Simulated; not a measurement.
# Ru6Sc2Cs2, a composed functional: a self-consistent calculation at fixed positions

Program: an electronic-structure code (development build), plane waves with its own PAW datasets. The cell is a known structure type with other elements put in, at an estimated volume. It was generated, and needn't be a real material.

## Input

Lengths are in Å, energies in eV and positions fractional. Keys for the starting density, mixing and convergence are left out.

```yaml
crystal:
  lattice:
    - [3.396663, 5.883193, 0.0]
    - [-3.396663, 5.883193, 0.0]
    - [0.0, 0.0, 5.640697]
  atoms:
    - { symbol: Ru, position: [0.163, 0.163, 0.25] }
    - { symbol: Ru, position: [0.837, 0.326, 0.75] }
    - { symbol: Ru, position: [0.674, 0.163, 0.25] }
    - { symbol: Ru, position: [0.837, 0.837, 0.75] }
    - { symbol: Ru, position: [0.163, 0.674, 0.25] }
    - { symbol: Ru, position: [0.326, 0.837, 0.75] }
    - { symbol: Sc, position: [0.0, 0.0, 0.0] }
    - { symbol: Sc, position: [0.0, 0.0, 0.5] }
    - { symbol: Cs, position: [0.3333, 0.3334, 0.75] }
    - { symbol: Cs, position: [0.6666, 0.6667, 0.25] }
kpoints:
  mp_grid: { grid: [3, 3, 3], shift: [0.0, 0.0, 0.0] }
magnetization:
  spin_polarized: false
scf:
  occupations: { method: fermi_dirac }
  lower_state_search: "off"
hamiltonian:
  pseudopotentials: { kind: paw }
  xc: { exchange: rpw86, correlation: lda }
basis:
  ecutwfc: 420
```

## Result

- Free energy: -51742.6375 eV per cell, -5174.2638 eV per atom (its zero depends on the PAW datasets)
- Energy extrapolated to zero smearing: -51742.2791 eV per cell
- Valence electrons: 136
- k-points at the start of the run: 8
- Spin: not polarised

Electrons near each atom are the smooth valence density's integral over a sphere (radii in Å: Ru 1.40, Sc 1.40, Cs 1.40). The spheres may overlap, only waves up to 11 Å⁻¹ are summed, and the values aren't ionic charges.

| Atom | Electrons |
|---|---|
| Ru 1 | 15.07 |
| Ru 2 | 15.07 |
| Ru 3 | 15.07 |
| Ru 4 | 15.07 |
| Ru 5 | 15.07 |
| Ru 6 | 15.07 |
| Sc 7 | 10.92 |
| Sc 8 | 10.92 |
| Cs 9 | 6.76 |
| Cs 10 | 6.76 |

Long-wave Fourier components of the smooth valence density, as its integral over the cell times exp(-iG·r), in electrons:

| h k l | d, Å | Re | Im |
|---|---|---|---|
| 1 1 0 | 5.883 | 28.4 | 0.00 |
| 0 1 0 | 5.883 | 28.4 | 0.00 |
| 1 0 0 | 5.883 | 28.4 | 0.00 |
| 1 1 1 | 4.072 | 11.4 | 0.00 |
| 1 1 -1 | 4.072 | -11.4 | 0.00 |
| 0 1 1 | 4.072 | -11.4 | 0.00 |
| 0 1 -1 | 4.072 | 11.4 | 0.00 |
| 1 0 1 | 4.072 | -11.4 | 0.00 |
| 1 0 -1 | 4.072 | 11.4 | 0.00 |
| 2 1 0 | 3.397 | 0.43 | 0.00 |
| 1 2 0 | 3.397 | 0.43 | 0.00 |
| 1 -1 0 | 3.397 | 0.43 | 0.00 |
| 2 2 0 | 2.942 | -18.8 | 0.00 |
| 0 2 0 | 2.942 | -18.8 | 0.00 |

This state isn't known to be the ground state.
